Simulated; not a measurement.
# Se8I8As7Sb, r2SCAN: a self-consistent calculation at fixed positions

Program: an electronic-structure code (development build), plane waves with its own PAW datasets. The cell is a crystal's, with a point defect. It was generated, and needn't be a real material.

## Input

Lengths are in Å, energies in eV and positions fractional. Keys for the starting density, mixing and convergence are left out.

```yaml
crystal:
  lattice:
    - [8.885737, 4.177261, -0.025047]
    - [0.004724, 8.344554, 0.018774]
    - [-0.701045, 0.021483, 9.818694]
  atoms:
    - { symbol: Se, position: [0.072481, 0.493199, 0.171837] }
    - { symbol: Se, position: [0.083148, 0.960954, 0.173926] }
    - { symbol: Se, position: [0.422445, 0.030623, 0.344668] }
    - { symbol: Se, position: [0.405204, 0.560087, 0.322916] }
    - { symbol: Se, position: [0.887445, 0.058779, 0.813006] }
    - { symbol: Se, position: [0.924741, 0.539329, 0.849448] }
    - { symbol: Se, position: [0.615299, 0.413724, 0.670109] }
    - { symbol: Se, position: [0.604089, 0.925872, 0.656673] }
    - { symbol: I, position: [0.264358, 0.098059, 0.91966] }
    - { symbol: I, position: [0.29964, 0.583868, 0.916654] }
    - { symbol: I, position: [0.213657, 0.354776, 0.578259] }
    - { symbol: I, position: [0.245365, 0.885518, 0.597369] }
    - { symbol: I, position: [0.71004, 0.435411, 0.092081] }
    - { symbol: I, position: [0.73876, 0.856225, 0.099259] }
    - { symbol: I, position: [0.738042, 0.163062, 0.420202] }
    - { symbol: I, position: [0.771791, 0.645598, 0.433423] }
    - { symbol: As, position: [0.30683, 0.414286, 0.095216] }
    - { symbol: As, position: [0.357687, 0.870842, 0.122206] }
    - { symbol: As, position: [0.178589, 0.249796, 0.367777] }
    - { symbol: As, position: [0.150521, 0.736773, 0.400896] }
    - { symbol: As, position: [0.636318, 0.120978, 0.858918] }
    - { symbol: As, position: [0.609414, 0.594354, 0.844542] }
    - { symbol: Sb, position: [0.884943, 0.217615, 0.655667] }
    - { symbol: As, position: [0.879269, 0.738678, 0.623637] }
kpoints:
  mp_grid: { grid: [2, 3, 2], shift: [0.0, 0.5, 0.5] }
magnetization:
  spin_polarized: false
scf:
  occupations: { method: fermi_dirac, width: 0.0832 }
  lower_state_search: "off"
hamiltonian:
  pseudopotentials: { kind: paw }
  xc: r2scan
basis:
  ecutwfc: 500
```

## Result

- Free energy: -144595.4142 eV per cell, -6024.8089 eV per atom (its zero depends on the PAW datasets)
- Energy extrapolated to zero smearing: -144595.4112 eV per cell
- Valence electrons: 384
- k-points at the start of the run: 6
- Spin: not polarised

Electrons near each atom are the smooth valence density's integral over a sphere (radii in Å: Se 1.40, I 1.40, As 1.40, Sb 1.40). The spheres may overlap, only waves up to 11 Å⁻¹ are summed, and the values aren't ionic charges.

| Atom | Electrons |
|---|---|
| Se 1 | 15.01 |
| Se 2 | 14.80 |
| Se 3 | 14.93 |
| Se 4 | 14.86 |
| Se 5 | 15.67 |
| Se 6 | 14.77 |
| Se 7 | 15.19 |
| Se 8 | 14.86 |
| I 9 | 15.10 |
| I 10 | 15.27 |
| I 11 | 15.22 |
| I 12 | 15.08 |
| I 13 | 15.06 |
| I 14 | 15.02 |
| I 15 | 15.10 |
| I 16 | 15.17 |
| As 17 | 14.24 |
| As 18 | 13.73 |
| As 19 | 14.15 |
| As 20 | 13.73 |
| As 21 | 13.72 |
| As 22 | 13.84 |
| Sb 23 | 13.64 |
| As 24 | 13.94 |

Long-wave Fourier components of the smooth valence density, as the integral over the cell of the density times exp(-iG·r), in electrons:

| h k l | d, Å | Re | Im |
|---|---|---|---|
| 0 0 1 | 9.816 | -3.81 | 6.90 |
| 1 0 0 | 8.858 | -2.75 | -3.01 |
| 1 1 0 | 7.553 | -3.17 | -1.37 |
| 0 1 0 | 7.545 | -7.27 | 6.41 |
| 1 0 -1 | 6.837 | 44.5 | -5.40 |
| 1 0 1 | 6.344 | -62.9 | -3.89 |
| 0 1 1 | 6.089 | -0.01 | 7.80 |
| 1 1 -1 | 6.069 | 3.96 | -12.7 |
| 1 1 1 | 5.907 | 7.99 | 7.08 |
| 0 1 -1 | 5.880 | -26.4 | -3.28 |
| 0 0 2 | 4.908 | -5.98 | -4.60 |
| 2 1 0 | 4.824 | -16.7 | 15.1 |
| 1 -1 0 | 4.817 | -1.46 | 2.13 |
| 1 -1 -1 | 4.438 | 9.80 | 5.16 |

This state isn't known to be the ground state.
